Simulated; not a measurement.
# Pb2Bi2Cl2O4, PBE: a self-consistent calculation at fixed positions

Program: an electronic-structure code (development build), plane waves with its own PAW datasets. The cell is strained, with displaced atoms. It was generated, and needn't be a real material.

## Input

Lengths are in Å, energies in eV and positions fractional. Keys for the starting density, mixing and convergence are left out.

```yaml
crystal:
  lattice:
    - [-5.630687, -0.054067, -0.003133]
    - [-0.053568, -5.635031, 0.041911]
    - [2.818802, -0.01967, 6.22047]
  atoms:
    - { symbol: Pb, position: [0.377457, 0.748363, 0.767862] }
    - { symbol: Pb, position: [0.614132, 0.240212, 0.221732] }
    - { symbol: Bi, position: [0.093976, 0.729994, 0.195618] }
    - { symbol: Bi, position: [0.893414, 0.244559, 0.806138] }
    - { symbol: Cl, position: [0.728954, 0.741117, 0.477576] }
    - { symbol: Cl, position: [0.252003, 0.248315, 0.492053] }
    - { symbol: O, position: [0.746168, 0.009422, 0.989735] }
    - { symbol: O, position: [0.238887, 0.50104, 0.996282] }
    - { symbol: O, position: [0.23583, 0.008482, 0.994502] }
    - { symbol: O, position: [0.749782, 0.502674, 0.980482] }
kpoints:
  mp_grid: { grid: [4, 3, 3], shift: [0.0, 0.5, 0.0] }
magnetization:
  spin_polarized: false
scf:
  occupations: { method: fermi_dirac }
  lower_state_search: "off"
hamiltonian:
  pseudopotentials: { kind: paw }
  xc: pbe
basis:
  ecutwfc: 420
```

## Result

- Free energy: -53036.9936 eV per cell, -5303.6994 eV per atom (its zero depends on the PAW datasets)
- Energy extrapolated to zero smearing: -53036.9936 eV per cell
- Valence electrons: 96
- k-points at the start of the run: 19
- Spin: not polarised

Electrons near each atom are the smooth valence density's integral over a sphere (radii in Å: Pb 1.40, Bi 1.40, Cl 1.28, O 0.95). The spheres may overlap, only waves up to 11 Å⁻¹ are summed, and the values aren't ionic charges.

| Atom | Electrons |
|---|---|
| Pb 1 | 11.83 |
| Pb 2 | 11.84 |
| Bi 3 | 12.58 |
| Bi 4 | 12.71 |
| Cl 5 | 6.19 |
| Cl 6 | 6.19 |
| O 7 | 5.61 |
| O 8 | 5.60 |
| O 9 | 5.59 |
| O 10 | 5.62 |

Long-wave Fourier components of the smooth valence density, as its integral over the cell times exp(-iG·r), in electrons:

| h k l | d, Å | Re | Im |
|---|---|---|---|
| 0 0 1 | 6.218 | 22.5 | 0.33 |
| 0 1 0 | 5.634 | -0.78 | -0.61 |
| 1 0 -1 | 5.131 | 3.95 | 0.88 |
| 1 0 0 | 5.126 | 2.52 | 0.31 |
| 0 1 1 | 4.207 | 0.49 | -0.53 |
| 0 1 -1 | 4.144 | -0.41 | -1.79 |
| 1 1 0 | 3.837 | 13.5 | 1.13 |
| 1 1 -1 | 3.815 | -14.5 | -1.77 |
| 1 -1 -1 | 3.773 | 11.6 | -0.11 |
| 1 -1 0 | 3.748 | -15.4 | 0.84 |
| 1 0 -2 | 3.340 | 6.24 | -0.76 |
| 1 0 1 | 3.336 | 5.41 | 0.55 |
| 0 0 2 | 3.109 | -1.77 | 2.82 |
| 1 1 1 | 2.900 | 33.4 | 4.07 |

This state isn't known to be the ground state.
